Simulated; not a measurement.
# O4S2Te4, PBE: a self-consistent calculation at fixed positions

Program: an electronic-structure code (development build), plane waves with its own PAW datasets. The cell is disordered. It was generated, and needn't be a real material.

## Input

Lengths are in Å, energies in eV and positions fractional. Keys for the starting density, mixing and convergence are left out.

```yaml
crystal:
  lattice:
    - [5.739706, 0.313077, -1.142108]
    - [-0.503131, 5.458268, -0.244714]
    - [0.291711, 0.255285, 5.954594]
  atoms:
    - { symbol: O, position: [0.435931, 0.943017, 0.063185] }
    - { symbol: O, position: [0.627142, 0.085382, 0.752252] }
    - { symbol: O, position: [0.887338, 0.379226, 0.852888] }
    - { symbol: O, position: [0.182539, 0.273237, 0.068445] }
    - { symbol: S, position: [0.144782, 0.248885, 0.600178] }
    - { symbol: S, position: [0.537691, 0.578587, 0.887129] }
    - { symbol: Te, position: [0.998319, 0.833125, 0.062321] }
    - { symbol: Te, position: [0.924574, 0.719857, 0.5537] }
    - { symbol: Te, position: [0.748608, 0.268206, 0.246776] }
    - { symbol: Te, position: [0.400752, 0.631053, 0.40211] }
kpoints:
  mp_grid: { grid: [3, 4, 3], shift: [0.5, 0.0, 0.5] }
magnetization:
  spin_polarized: false
scf:
  occupations: { method: fermi_dirac }
  lower_state_search: "off"
hamiltonian:
  pseudopotentials: { kind: paw }
  xc: pbe
basis:
  ecutwfc: 420
```

## Result

- Free energy: -31975.3130 eV per cell, -3197.5313 eV per atom (its zero depends on the PAW datasets)
- Energy extrapolated to zero smearing: -31975.1655 eV per cell
- Valence electrons: 100
- k-points at the start of the run: 19
- Spin: not polarised

Electrons near each atom are the smooth valence density's integral over a sphere (radii in Å: O 0.95, S 1.32, Te 1.40). The spheres may overlap, only waves up to 11 Å⁻¹ are summed, and the values aren't ionic charges.

| Atom | Electrons |
|---|---|
| O 1 | 5.29 |
| O 2 | 5.22 |
| O 3 | 5.28 |
| O 4 | 5.26 |
| S 5 | 4.93 |
| S 6 | 4.92 |
| Te 7 | 13.78 |
| Te 8 | 13.88 |
| Te 9 | 13.75 |
| Te 10 | 13.82 |

Long-wave Fourier components of the smooth valence density, as its integral over the cell times exp(-iG·r), in electrons:

| h k l | d, Å | Re | Im |
|---|---|---|---|
| 0 0 1 | 5.904 | 2.34 | -10.4 |
| 1 0 0 | 5.797 | 10.1 | 9.50 |
| 0 1 0 | 5.484 | -5.22 | 8.32 |
| 1 0 -1 | 4.472 | 5.62 | -3.95 |
| 1 -1 0 | 4.043 | -5.07 | -3.60 |
| 0 1 -1 | 4.040 | 14.1 | -10.1 |
| 0 1 1 | 3.997 | 11.2 | -8.41 |
| 1 1 0 | 3.927 | 10.3 | 5.80 |
| 1 0 1 | 3.866 | 1.82 | 3.54 |
| 1 -1 -1 | 3.491 | -4.93 | -9.70 |
| 1 1 -1 | 3.442 | 0.47 | 13.7 |
| 1 -1 1 | 3.200 | 0.08 | -2.32 |
| 1 1 1 | 3.122 | -3.45 | -21.4 |
| 0 0 2 | 2.952 | 9.02 | -5.82 |

This state isn't known to be the ground state.
